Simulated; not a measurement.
# TmSi, r2SCAN: a self-consistent calculation at fixed positions

Program: an electronic-structure code (development build), plane waves with its own PAW datasets. The system is an isolated atom, molecule or cluster in a periodic box.

## Input

Lengths are in Å, energies in eV and positions fractional. Keys for the starting density, mixing and convergence are left out.

```yaml
crystal:
  lattice:
    - [12.20301, 0.0, 0.0]
    - [0.0, 11.277076, 0.0]
    - [0.0, 0.0, 12.833646]
  atoms:
    - { symbol: Tm, position: [0.277742, 0.070626, 0.720235] }
    - { symbol: Si, position: [0.192823, 0.828826, 0.917085] }
kpoints:
  mp_grid: { grid: [1, 1, 1], shift: [0.0, 0.0, 0.0] }
magnetization:
  spin_polarized: false
scf:
  occupations: { method: gaussian, width: 0.2951 }
  lower_state_search: standard
hamiltonian:
  pseudopotentials: { kind: paw }
  xc: r2scan
basis:
  ecutwfc: 500
```

## Result

- Free energy: -13554.3570 eV per cell, -6777.1785 eV per atom (its zero depends on the PAW datasets)
- Energy extrapolated to zero smearing: -13553.9736 eV per cell
- Valence electrons: 27
- k-points at the start of the run: 1
- Spin: not polarised

Electrons near each atom are the smooth valence density's integral over a sphere (radii in Å: Tm 1.40, Si 1.40). The spheres may overlap, only waves up to 11 Å⁻¹ are summed, and the values aren't ionic charges.

| Atom | Electrons |
|---|---|
| Tm 1 | 20.73 |
| Si 2 | 2.57 |

Long-wave Fourier components of the smooth valence density, as its integral over the cell times exp(-iG·r), in electrons:

| h k l | d, Å | Re | Im |
|---|---|---|---|
| 0 0 1 | 12.834 | -0.71 | 23.7 |
| 1 0 0 | 12.203 | -2.46 | -25.3 |
| 0 1 0 | 11.277 | 21.6 | -6.04 |
| 1 0 1 | 8.843 | 24.2 | -1.99 |
| 1 0 -1 | 8.843 | -20.7 | 4.05 |
| 0 1 1 | 8.471 | 5.33 | 24.2 |
| 0 1 -1 | 8.471 | -9.50 | -15.4 |
| 1 1 0 | 8.282 | -8.86 | -17.9 |
| 1 -1 0 | 8.282 | 3.39 | -23.2 |
| 1 1 1 | 6.959 | 21.9 | -7.49 |
| 1 1 -1 | 6.959 | -11.9 | 12.9 |
| 1 -1 1 | 6.959 | 18.1 | 5.99 |
| 1 -1 -1 | 6.959 | -23.7 | -2.75 |
| 0 0 2 | 6.417 | -17.6 | -4.82 |

This state isn't known to be the ground state.
